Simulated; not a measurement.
# Os2CaSe2, r2SCAN: a self-consistent calculation at fixed positions

Program: an electronic-structure code (development build), plane waves with its own PAW datasets. The cell is a known structure type with other elements put in, then strained and with its atoms displaced. It was generated, and needn't be a real material.

## Input

Lengths are in Å, energies in eV and positions fractional. Keys for the starting density, mixing and convergence are left out.

```yaml
crystal:
  lattice:
    - [2.058744, 3.514146, -0.015691]
    - [-2.019827, 3.491678, -0.012307]
    - [-0.005602, -0.026762, 6.690896]
  atoms:
    - { symbol: Os, position: [0.385616, 0.285022, 0.384334] }
    - { symbol: Os, position: [0.71155, 0.611597, 0.612888] }
    - { symbol: Ca, position: [0.992333, 0.0327, 0.992386] }
    - { symbol: Se, position: [0.264002, 0.396038, 0.754237] }
    - { symbol: Se, position: [0.662947, 0.604914, 0.234946] }
kpoints:
  mp_grid: { grid: [5, 5, 3], shift: [0.0, 0.0, 0.0] }
magnetization:
  spin_polarized: false
scf:
  occupations: { method: fermi_dirac }
  lower_state_search: "off"
hamiltonian:
  pseudopotentials: { kind: paw }
  xc: r2scan
basis:
  ecutwfc: 500
```

## Result

- Free energy: -35571.8788 eV per cell, -7114.3758 eV per atom (its zero depends on the PAW datasets)
- Energy extrapolated to zero smearing: -35571.7965 eV per cell
- Valence electrons: 74
- k-points at the start of the run: 38
- Spin: not polarised

Electrons near each atom are the smooth valence density's integral over a sphere (radii in Å: Os 1.40, Ca 1.40, Se 1.40). The spheres may overlap, only waves up to 11 Å⁻¹ are summed, and the values aren't ionic charges.

| Atom | Electrons |
|---|---|
| Os 1 | 14.95 |
| Os 2 | 15.10 |
| Ca 3 | 8.65 |
| Se 4 | 15.68 |
| Se 5 | 15.50 |

Long-wave Fourier components of the smooth valence density, as its integral over the cell times exp(-iG·r), in electrons:

| h k l | d, Å | Re | Im |
|---|---|---|---|
| 0 0 1 | 6.691 | -11.0 | 0.30 |
| 1 0 0 | 3.542 | -11.3 | 2.01 |
| 0 1 0 | 3.508 | -22.9 | -4.77 |
| 1 1 0 | 3.503 | -11.1 | -2.95 |
| 0 0 2 | 3.345 | -14.2 | -0.93 |
| 1 0 -1 | 3.137 | 1.86 | -9.90 |
| 1 0 1 | 3.123 | 22.5 | 6.88 |
| 1 1 -1 | 3.113 | 21.2 | 2.67 |
| 0 1 -1 | 3.110 | 8.10 | 4.70 |
| 0 1 1 | 3.103 | 14.9 | -1.59 |
| 1 1 1 | 3.093 | 2.61 | -5.73 |
| 1 0 -2 | 2.439 | -4.18 | 4.54 |
| 1 1 -2 | 2.429 | 24.2 | 0.15 |
| 1 0 2 | 2.425 | 22.6 | -0.16 |

This state isn't known to be the ground state.
